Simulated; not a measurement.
# Ir2B2Li, a composed functional: a self-consistent calculation at fixed positions

Program: an electronic-structure code (development build), plane waves with its own PAW datasets. The cell is a known structure type with other elements put in, then strained and with its atoms displaced. It was generated, and needn't be a real material.

## Input

Lengths are in Å, energies in eV and positions fractional. Keys for the starting density, mixing and convergence are left out.

```yaml
crystal:
  lattice:
    - [-0.005602, 3.478711, -0.003301]
    - [3.300914, -0.005602, -0.022436]
    - [1.680175, 1.741339, -4.873053]
  atoms:
    - { symbol: Ir, position: [0.735568, 0.250574, 0.511106] }
    - { symbol: Ir, position: [0.185041, 0.817911, 0.478105] }
    - { symbol: B, position: [0.452286, 0.362164, 0.236465] }
    - { symbol: B, position: [0.612945, 0.633423, 0.753875] }
    - { symbol: Li, position: [0.03215, 0.9706, 0.975994] }
kpoints:
  mp_grid: { grid: [3, 4, 2], shift: [0, 0, 0] }
magnetization:
  spin_polarized: false
scf:
  occupations: { method: fermi_dirac }
hamiltonian:
  pseudopotentials: { kind: paw }
  xc:
    exchange: hjs_pbesol
    correlation: pbesol
    exx: { coeff: 0.291, omega: 0.287 }
basis:
  ecutwfc: 420
```

## Result

The hybrid ran on the mesh above. Its free energy and density were then corrected to a 6×6×4 mesh, by adding the change that a PBEsol run showed between the two meshes.

- Free energy: -24191.2596 eV per cell, -4838.2519 eV per atom (its zero depends on the PAW datasets)
- Valence electrons: 43
- k-points at the start of the run: 14
- Spin: not polarised

Electrons near each atom are the smooth valence density's integral over a sphere (radii in Å: Ir 1.40, B 1.15, Li 1.40). The spheres may overlap, only waves up to 11 Å⁻¹ are summed, and the values aren't ionic charges.

| Atom | Electrons |
|---|---|
| Ir 1 | 17.45 |
| Ir 2 | 17.43 |
| B 3 | 3.35 |
| B 4 | 3.30 |
| Li 5 | 2.86 |

Long-wave Fourier components of the smooth valence density, as its integral over the cell times exp(-iG·r), in electrons:

| h k l | d, Å | Re | Im |
|---|---|---|---|
| 0 0 1 | 4.860 | -24.6 | -0.56 |
| 1 0 1 | 3.277 | -5.05 | -1.39 |
| 1 0 0 | 3.273 | 2.54 | 0.96 |
| 0 1 1 | 3.138 | -2.68 | 0.94 |
| 0 1 0 | 3.113 | 4.31 | -0.60 |
| 0 0 2 | 2.430 | 14.9 | 1.41 |
| 1 -1 0 | 2.398 | -9.65 | -7.50 |
| 1 1 1 | 2.390 | -11.9 | -1.11 |
| 1 0 2 | 2.373 | 8.16 | 1.66 |
| 1 0 -1 | 2.369 | 1.48 | -0.91 |
| 0 1 2 | 2.328 | 2.48 | 0.82 |
| 0 1 -1 | 2.297 | -1.59 | 1.17 |
| 1 -1 -1 | 2.158 | 13.1 | 4.38 |
| 1 1 2 | 2.155 | 14.1 | 1.77 |

This state isn't known to be the ground state.
